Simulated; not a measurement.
# Ba4P2Ga2O2, LDA with spin-orbit coupling: a self-consistent calculation at fixed positions

Program: an electronic-structure code (development build), plane waves with its own PAW datasets. The cell is a known structure type with other elements put in, then strained and with its atoms displaced. It was generated, and needn't be a real material.

## Input

Lengths are in Å, energies in eV and positions fractional. Keys for the starting density, mixing and convergence are left out.

```yaml
crystal:
  lattice:
    - [7.008321, 0.027299, 0.058282]
    - [0.015854, 4.149082, 0.025343]
    - [-2.841475, 0.041711, 8.619923]
  atoms:
    - { symbol: Ba, position: [0.794622, 0.229614, 0.04423] }
    - { symbol: Ba, position: [0.1984, 0.752763, 0.957773] }
    - { symbol: Ba, position: [0.814035, 0.270083, 0.612768] }
    - { symbol: Ba, position: [0.208073, 0.738108, 0.39534] }
    - { symbol: P, position: [0.320626, 0.211702, 0.691338] }
    - { symbol: P, position: [0.674634, 0.754316, 0.297536] }
    - { symbol: Ga, position: [0.452758, 0.294178, 0.264071] }
    - { symbol: Ga, position: [0.530057, 0.747037, 0.757743] }
    - { symbol: O, position: [0.175892, 0.252281, 0.179242] }
    - { symbol: O, position: [0.800358, 0.751372, 0.817487] }
kpoints:
  mp_grid: { grid: [3, 4, 2], shift: [0.0, 0.0, 0.0] }
magnetization:
  noncollinear: true
  spin_orbit: true
scf:
  occupations: { method: fermi_dirac }
hamiltonian:
  pseudopotentials: { kind: paw_fr }
  xc: lda
basis:
  ecutwfc: 420
```

## Result

- Free energy: -33121.1441 eV per cell, -3312.1144 eV per atom (its zero depends on the PAW datasets)
- Energy extrapolated to zero smearing: -33121.0404 eV per cell
- Valence electrons: 88
- k-points at the start of the run: 14
- Spin: spinor wavefunctions, with every site's spin moment under 0.01 μB

Electrons near each atom are the smooth valence density's integral over a sphere (radii in Å: Ba 1.40, P 1.39, Ga 1.40, O 0.95). The spheres may overlap, only waves up to 11 Å⁻¹ are summed, and the values aren't ionic charges.

| Atom | Electrons |
|---|---|
| Ba 1 | 7.40 |
| Ba 2 | 7.39 |
| Ba 3 | 7.38 |
| Ba 4 | 7.41 |
| P 5 | 4.36 |
| P 6 | 4.31 |
| Ga 7 | 12.40 |
| Ga 8 | 12.55 |
| O 9 | 5.61 |
| O 10 | 5.63 |

Long-wave Fourier components of the smooth valence density, as its integral over the cell times exp(-iG·r), in electrons:

| h k l | d, Å | Re | Im |
|---|---|---|---|
| 0 0 1 | 8.643 | 4.66 | 0.19 |
| 1 0 0 | 6.674 | -12.8 | -1.25 |
| 1 0 -1 | 6.293 | 17.2 | 1.41 |
| 1 0 1 | 4.641 | -8.94 | 0.93 |
| 0 0 2 | 4.321 | -20.8 | 2.27 |
| 1 0 -2 | 4.271 | 18.0 | 4.00 |
| 0 1 0 | 4.149 | -2.60 | 0.54 |
| 0 1 1 | 3.758 | -19.1 | 4.25 |
| 0 1 -1 | 3.723 | 21.8 | -1.52 |
| 1 1 0 | 3.541 | 1.22 | -1.12 |
| 1 -1 0 | 3.506 | 3.63 | 2.39 |
| 2 0 -1 | 3.492 | -0.87 | -2.64 |
| 1 1 -1 | 3.466 | -16.7 | 1.57 |
| 1 -1 -1 | 3.461 | 13.1 | 5.12 |

This state isn't known to be the ground state.
